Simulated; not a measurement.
# SnAg2, RPBE: a self-consistent calculation at fixed positions

Program: an electronic-structure code (development build), plane waves with its own PAW datasets. The cell is a known structure type with other elements put in, at an estimated volume. It was generated, and needn't be a real material.

## Input

Lengths are in Å, energies in eV and positions fractional. Keys for the starting density, mixing and convergence are left out.

```yaml
crystal:
  lattice:
    - [1.639962, 2.840506, 0.0]
    - [-3.279935, 0.0, 0.0]
    - [0.0, 0.0, 6.266066]
  atoms:
    - { symbol: Sn, position: [0.0, 0.0, 0.0] }
    - { symbol: Ag, position: [0.3333, 0.6666, 0.3049] }
    - { symbol: Ag, position: [0.6667, 0.3334, 0.6951] }
kpoints:
  mp_grid: { grid: [6, 6, 3], shift: [0.0, 0.0, 0.0] }
magnetization:
  spin_polarized: false
scf:
  occupations: { method: fermi_dirac }
  lower_state_search: "off"
hamiltonian:
  pseudopotentials: { kind: paw }
  xc: rpbe
basis:
  ecutwfc: 420
```

## Result

- Free energy: -21228.8983 eV per cell, -7076.2994 eV per atom (its zero depends on the PAW datasets)
- Energy extrapolated to zero smearing: -21228.8892 eV per cell
- Valence electrons: 52
- k-points at the start of the run: 34
- Spin: not polarised

Electrons near each atom are the smooth valence density's integral over a sphere (radii in Å: Sn 1.40, Ag 1.40). The spheres may overlap, only waves up to 11 Å⁻¹ are summed, and the values aren't ionic charges.

| Atom | Electrons |
|---|---|
| Sn 1 | 12.46 |
| Ag 2 | 18.13 |
| Ag 3 | 18.13 |

Long-wave Fourier components of the smooth valence density, as its integral over the cell times exp(-iG·r), in electrons:

| h k l | d, Å | Re | Im |
|---|---|---|---|
| 0 0 1 | 6.266 | 0.47 | 0.00 |
| 0 0 2 | 3.133 | -11.7 | 0.00 |
| 0 1 0 | 2.841 | -4.34 | 0.00 |
| 1 -1 0 | 2.841 | -4.32 | 0.00 |
| 1 0 0 | 2.841 | -4.32 | 0.00 |
| 0 1 1 | 2.587 | 29.0 | 0.00 |
| 0 1 -1 | 2.587 | -7.40 | 0.00 |
| 1 -1 1 | 2.587 | 29.0 | 0.00 |
| 1 -1 -1 | 2.587 | -7.41 | 0.00 |
| 1 0 1 | 2.587 | -7.41 | 0.00 |
| 1 0 -1 | 2.587 | 29.0 | 0.00 |
| 0 1 2 | 2.104 | 2.72 | 0.00 |
| 0 1 -2 | 2.104 | 22.3 | 0.00 |
| 1 0 2 | 2.104 | 22.3 | 0.00 |

This state isn't known to be the ground state.
